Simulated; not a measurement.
# Mo2Hg2, LDA: a self-consistent calculation at fixed positions

Program: an electronic-structure code (development build), plane waves with its own PAW datasets. The cell is a known structure type with other elements put in, at an estimated volume. It was generated, and needn't be a real material.

## Input

Lengths are in Å, energies in eV and positions fractional. Keys for the starting density, mixing and convergence are left out.

```yaml
crystal:
  lattice:
    - [0.0, 3.57464759, 0.0]
    - [3.57464759, 0.0, 0.0]
    - [1.78732379, 1.78732379, -6.11339873]
  atoms:
    - { symbol: Mo, position: [0.0, 0.0, 0.0], spin: 2, spin_axis: [0.18975, -0.22458, 0.9558] }
    - { symbol: Mo, position: [0.75, 0.25, 0.5], spin: 2, spin_axis: [0.79991, 0.59998, 0.01296] }
    - { symbol: Hg, position: [0.5, 0.5, 0.0] }
    - { symbol: Hg, position: [0.25, 0.75, 0.5] }
kpoints:
  mp_grid: { grid: [5, 5, 3], shift: [0.0, 0.0, 0.0] }
magnetization:
  noncollinear: true
  spin_orbit: false
scf:
  occupations: { method: fermi_dirac }
hamiltonian:
  pseudopotentials: { kind: paw }
  xc: lda
basis:
  ecutwfc: 420
```

## Result

- Free energy: -36723.1280 eV per cell, -9180.7820 eV per atom (its zero depends on the PAW datasets)
- Energy extrapolated to zero smearing: -36723.0040 eV per cell
- Valence electrons: 68
- k-points at the start of the run: 24
- Spin: spinor wavefunctions, with every site's spin moment under 0.01 μB

Electrons near each atom are the smooth valence density's integral over a sphere (radii in Å: Mo 1.40, Hg 1.40). The spheres may overlap, only waves up to 11 Å⁻¹ are summed, and the values aren't ionic charges.

| Atom | Electrons |
|---|---|
| Mo 1 | 12.66 |
| Mo 2 | 12.66 |
| Hg 3 | 19.08 |
| Hg 4 | 19.08 |

Long-wave Fourier components of the smooth valence density, as its integral over the cell times exp(-iG·r), in electrons:

| h k l | d, Å | Re | Im |
|---|---|---|---|
| 0 1 1 | 3.431 | -5.09 | -5.09 |
| 1 0 1 | 3.431 | -5.09 | 5.09 |
| 0 1 0 | 3.431 | -5.09 | 5.09 |
| 1 0 0 | 3.431 | -5.09 | -5.09 |
| 0 0 2 | 3.057 | 41.0 | 0.00 |
| 0 1 2 | 2.687 | -4.51 | 4.51 |
| 0 1 -1 | 2.687 | -4.51 | -4.51 |
| 1 0 2 | 2.687 | -4.51 | -4.51 |
| 1 0 -1 | 2.687 | -4.51 | 4.51 |
| 1 -1 1 | 2.336 | 30.3 | 0.00 |
| 1 -1 -1 | 2.336 | 30.3 | 0.00 |
| 1 1 0 | 2.336 | 30.3 | 0.00 |
| 1 1 2 | 2.336 | 30.3 | 0.00 |
| 0 1 3 | 2.018 | -3.26 | -3.26 |

This state isn't known to be the ground state.
